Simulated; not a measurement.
# Rh4Se8, a composed functional: a self-consistent calculation at fixed positions

Program: an electronic-structure code (development build), plane waves with its own PAW datasets. The cell is a known structure type with other elements put in, at an estimated volume. It was generated, and needn't be a real material.

## Input

Lengths are in Å, energies in eV and positions fractional. Keys for the starting density, mixing and convergence are left out.

```yaml
crystal:
  lattice:
    - [6.429472, 0.0, 0.0]
    - [0.0, 6.429472, 0.0]
    - [0.0, 0.0, 6.429472]
  atoms:
    - { symbol: Rh, position: [0.0, 0.0, 0.0] }
    - { symbol: Rh, position: [0.5, 0.0, 0.5] }
    - { symbol: Rh, position: [0.5, 0.5, 0.0] }
    - { symbol: Rh, position: [0.0, 0.5, 0.5] }
    - { symbol: Se, position: [0.393, 0.393, 0.393] }
    - { symbol: Se, position: [0.107, 0.607, 0.893] }
    - { symbol: Se, position: [0.893, 0.107, 0.607] }
    - { symbol: Se, position: [0.607, 0.893, 0.107] }
    - { symbol: Se, position: [0.607, 0.607, 0.607] }
    - { symbol: Se, position: [0.893, 0.393, 0.107] }
    - { symbol: Se, position: [0.107, 0.893, 0.393] }
    - { symbol: Se, position: [0.393, 0.107, 0.893] }
kpoints:
  mp_grid: { grid: [3, 3, 3], shift: [0.5, 0.5, 0.5] }
magnetization:
  spin_polarized: false
scf:
  occupations: { method: methfessel_paxton, width: 0.0767 }
  lower_state_search: "off"
hamiltonian:
  pseudopotentials: { kind: paw }
  xc: { exchange: b88, correlation: lyp }
basis:
  ecutwfc: 420
```

## Result

- Free energy: -69512.6546 eV per cell, -5792.7212 eV per atom (its zero depends on the PAW datasets)
- Energy extrapolated to zero smearing: -69512.6457 eV per cell
- Valence electrons: 196
- k-points at the start of the run: 4
- Spin: not polarised

Electrons near each atom are the smooth valence density's integral over a sphere (radii in Å: Rh 1.40, Se 1.40). The spheres may overlap, only waves up to 11 Å⁻¹ are summed, and the values aren't ionic charges.

| Atom | Electrons |
|---|---|
| Rh 1 | 15.99 |
| Rh 2 | 15.99 |
| Rh 3 | 15.99 |
| Rh 4 | 15.99 |
| Se 5 | 14.96 |
| Se 6 | 14.96 |
| Se 7 | 14.96 |
| Se 8 | 14.96 |
| Se 9 | 14.96 |
| Se 10 | 14.96 |
| Se 11 | 14.96 |
| Se 12 | 14.96 |

Long-wave Fourier components of the smooth valence density, as its integral over the cell times exp(-iG·r), in electrons:

| h k l | d, Å | Re | Im |
|---|---|---|---|
| 1 1 1 | 3.712 | 3.16 | 0.00 |
| 1 1 -1 | 3.712 | 3.16 | 0.00 |
| 1 -1 1 | 3.712 | 3.16 | 0.00 |
| 1 -1 -1 | 3.712 | 3.16 | 0.00 |
| 0 0 2 | 3.215 | 65.5 | 0.00 |
| 0 2 0 | 3.215 | 65.5 | 0.00 |
| 2 0 0 | 3.215 | 65.5 | 0.00 |
| 0 2 1 | 2.875 | 51.1 | 0.00 |
| 0 2 -1 | 2.875 | -51.1 | 0.00 |
| 1 0 2 | 2.875 | 51.1 | 0.00 |
| 1 0 -2 | 2.875 | -51.1 | 0.00 |
| 2 1 0 | 2.875 | 51.1 | 0.00 |
| 2 -1 0 | 2.875 | -51.1 | 0.00 |
| 1 1 2 | 2.625 | -37.6 | 0.00 |

This state isn't known to be the ground state.
